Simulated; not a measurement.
# Sr6Ge4N4, r2SCAN: a self-consistent calculation at fixed positions

Program: an electronic-structure code (development build), plane waves with its own PAW datasets. The cell is a slab in vacuum. It was generated, and needn't be a real material.

## Input

Lengths are in Å, energies in eV and positions fractional. Keys for the starting density, mixing and convergence are left out.

```yaml
crystal:
  lattice:
    - [9.080788, 0.0, 0.0]
    - [-3.936702, -8.861016, 0.0]
    - [0.0, 0.0, 19.34454682]
  atoms:
    - { symbol: Sr, position: [0.323708, 0.949942, 0.45158334] }
    - { symbol: Sr, position: [0.715187, 0.068508, 0.54276083] }
    - { symbol: Sr, position: [0.565212, 0.702991, 0.43940032] }
    - { symbol: Sr, position: [0.484785, 0.337916, 0.55682163] }
    - { symbol: Sr, position: [0.138237, 0.37264, 0.44087746] }
    - { symbol: Sr, position: [0.884838, 0.671634, 0.54522702] }
    - { symbol: Ge, position: [0.774818, 0.344948, 0.44172696] }
    - { symbol: Ge, position: [0.263841, 0.654948, 0.54260521] }
    - { symbol: Ge, position: [0.92685, 0.987801, 0.45443344] }
    - { symbol: Ge, position: [0.075967, 0.063788, 0.53911461] }
    - { symbol: "N", position: [0.703343, 0.541184, 0.45970728] }
    - { symbol: "N", position: [0.353243, 0.493296, 0.56059968] }
    - { symbol: "N", position: [0.582562, 0.208531, 0.4498837] }
    - { symbol: "N", position: [0.42488, 0.826836, 0.54143803] }
kpoints:
  mp_grid: { grid: [2, 2, 1], shift: [0.5, 0.0, 0.0] }
magnetization:
  spin_polarized: false
scf:
  occupations: { method: fermi_dirac }
  lower_state_search: "off"
hamiltonian:
  pseudopotentials: { kind: paw }
  xc: r2scan
efield:
  axis: 3
  dipole_correction: true
basis:
  ecutwfc: 500
```

## Result

- Free energy: -40080.0019 eV per cell, -2862.8573 eV per atom (its zero depends on the PAW datasets)
- Energy extrapolated to zero smearing: -40079.8384 eV per cell
- Valence electrons: 136
- k-points at the start of the run: 2
- Spin: not polarised

Electrons near each atom are the smooth valence density's integral over a sphere (radii in Å: Sr 1.40, Ge 1.40, N 1.02). The spheres may overlap, only waves up to 11 Å⁻¹ are summed, and the values aren't ionic charges.

| Atom | Electrons |
|---|---|
| Sr 1 | 8.05 |
| Sr 2 | 8.03 |
| Sr 3 | 8.06 |
| Sr 4 | 8.11 |
| Sr 5 | 7.97 |
| Sr 6 | 8.09 |
| Ge 7 | 13.39 |
| Ge 8 | 13.53 |
| Ge 9 | 13.24 |
| Ge 10 | 13.18 |
| N 11 | 4.65 |
| N 12 | 4.60 |
| N 13 | 4.86 |
| N 14 | 4.90 |

Long-wave Fourier components of the smooth valence density, as its integral over the cell times exp(-iG·r), in electrons:

| h k l | d, Å | Re | Im |
|---|---|---|---|
| 0 0 1 | 19.345 | -127 | -2.85 |
| 0 0 2 | 9.672 | 104 | 4.59 |
| 0 1 0 | 8.861 | 3.26 | -2.04 |
| 1 0 0 | 8.299 | 1.28 | 3.05 |
| 0 1 1 | 8.056 | -8.30 | 1.04 |
| 0 1 -1 | 8.056 | 0.57 | 2.07 |
| 1 -1 0 | 7.853 | 4.04 | 6.22 |
| 1 0 1 | 7.627 | 7.08 | -4.47 |
| 1 0 -1 | 7.627 | -10.5 | -1.06 |
| 1 -1 1 | 7.277 | -4.45 | -3.38 |
| 1 -1 -1 | 7.277 | -3.25 | -8.02 |
| 0 1 2 | 6.534 | 13.8 | 0.76 |
| 0 1 -2 | 6.534 | -3.03 | -1.17 |
| 0 0 3 | 6.448 | -71.1 | -4.69 |

This state isn't known to be the ground state.
